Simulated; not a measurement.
# Ce2Zr2S4C4Li4, r2SCAN: a self-consistent calculation at fixed positions

Program: an electronic-structure code (development build), plane waves with its own PAW datasets. The cell is a stack of two films. It was generated, and needn't be a real material.

## Input

Lengths are in Å, energies in eV and positions fractional. Keys for the starting density, mixing and convergence are left out.

```yaml
crystal:
  lattice:
    - [3.513739, 0.030527, -0.069588]
    - [-1.728468, 3.377529, -0.008805]
    - [-0.410967, -0.276752, 21.551169]
  atoms:
    - { symbol: Ce, position: [0.078408, 0.835093, 0.258416] }
    - { symbol: Ce, position: [0.745655, 0.167786, 0.564446] }
    - { symbol: Zr, position: [0.744424, 0.170326, 0.105325] }
    - { symbol: Zr, position: [0.40615, 0.495532, 0.410635] }
    - { symbol: S, position: [0.417573, 0.504727, 0.164457] }
    - { symbol: S, position: [0.081109, 0.834453, 0.469444] }
    - { symbol: S, position: [0.076408, 0.834783, 0.046054] }
    - { symbol: S, position: [0.75208, 0.169548, 0.352292] }
    - { symbol: C, position: [0.806709, 0.055234, 0.733474] }
    - { symbol: C, position: [0.36464, 0.171131, 0.908669] }
    - { symbol: C, position: [0.927578, 0.280918, 0.688919] }
    - { symbol: C, position: [0.48667, 0.399411, 0.865334] }
    - { symbol: Li, position: [0.51123, 0.458503, 0.755905] }
    - { symbol: Li, position: [0.082495, 0.579691, 0.932067] }
    - { symbol: Li, position: [0.212755, 0.866469, 0.664025] }
    - { symbol: Li, position: [0.784464, 0.982426, 0.840692] }
kpoints:
  mp_grid: { grid: [6, 5, 1], shift: [0.5, 0.5, 0.0] }
magnetization:
  spin_polarized: false
scf:
  occupations: { method: fermi_dirac }
  lower_state_search: standard
hamiltonian:
  pseudopotentials: { kind: paw }
  xc: r2scan
total_charge: -1
basis:
  ecutwfc: 500
```

## Result

- Free energy: -27021.6941 eV per cell, -1688.8559 eV per atom (its zero depends on the PAW datasets)
- Energy extrapolated to zero smearing: -27021.5030 eV per cell
- Valence electrons: 101
- k-points at the start of the run: 15
- Spin: not polarised

Electrons near each atom are the smooth valence density's integral over a sphere (radii in Å: Ce 1.40, Zr 1.40, S 1.32, C 1.06, Li 1.40). The spheres may overlap, only waves up to 11 Å⁻¹ are summed, and the values aren't ionic charges.

| Atom | Electrons |
|---|---|
| Ce 1 | 9.45 |
| Ce 2 | 9.43 |
| Zr 3 | 10.35 |
| Zr 4 | 10.44 |
| S 5 | 5.74 |
| S 6 | 5.74 |
| S 7 | 5.62 |
| S 8 | 5.76 |
| C 9 | 4.32 |
| C 10 | 4.33 |
| C 11 | 4.33 |
| C 12 | 4.37 |
| Li 13 | 3.08 |
| Li 14 | 2.99 |
| Li 15 | 3.15 |
| Li 16 | 3.09 |

Long-wave Fourier components of the smooth valence density, as its integral over the cell times exp(-iG·r), in electrons:

| h k l | d, Å | Re | Im |
|---|---|---|---|
| 0 0 1 | 21.534 | -5.80 | -11.3 |
| 0 0 2 | 10.767 | 1.04 | -1.82 |
| 0 0 3 | 7.178 | -4.77 | -8.32 |
| 0 0 4 | 5.383 | -10.5 | 1.52 |
| 0 0 5 | 4.307 | -8.75 | -1.85 |
| 0 0 6 | 3.589 | -17.0 | -6.56 |
| 0 1 0 | 3.392 | 4.39 | -8.53 |
| 0 1 -1 | 3.363 | -4.83 | -2.30 |
| 0 1 1 | 3.337 | 7.77 | 1.42 |
| 0 1 -2 | 3.259 | 2.93 | 7.14 |
| 0 1 2 | 3.212 | -4.89 | -9.74 |
| 1 0 0 | 3.139 | 0.91 | 4.48 |
| 1 0 -1 | 3.127 | 3.88 | 0.81 |
| 1 -1 0 | 3.098 | -3.06 | 1.09 |

This state isn't known to be the ground state.
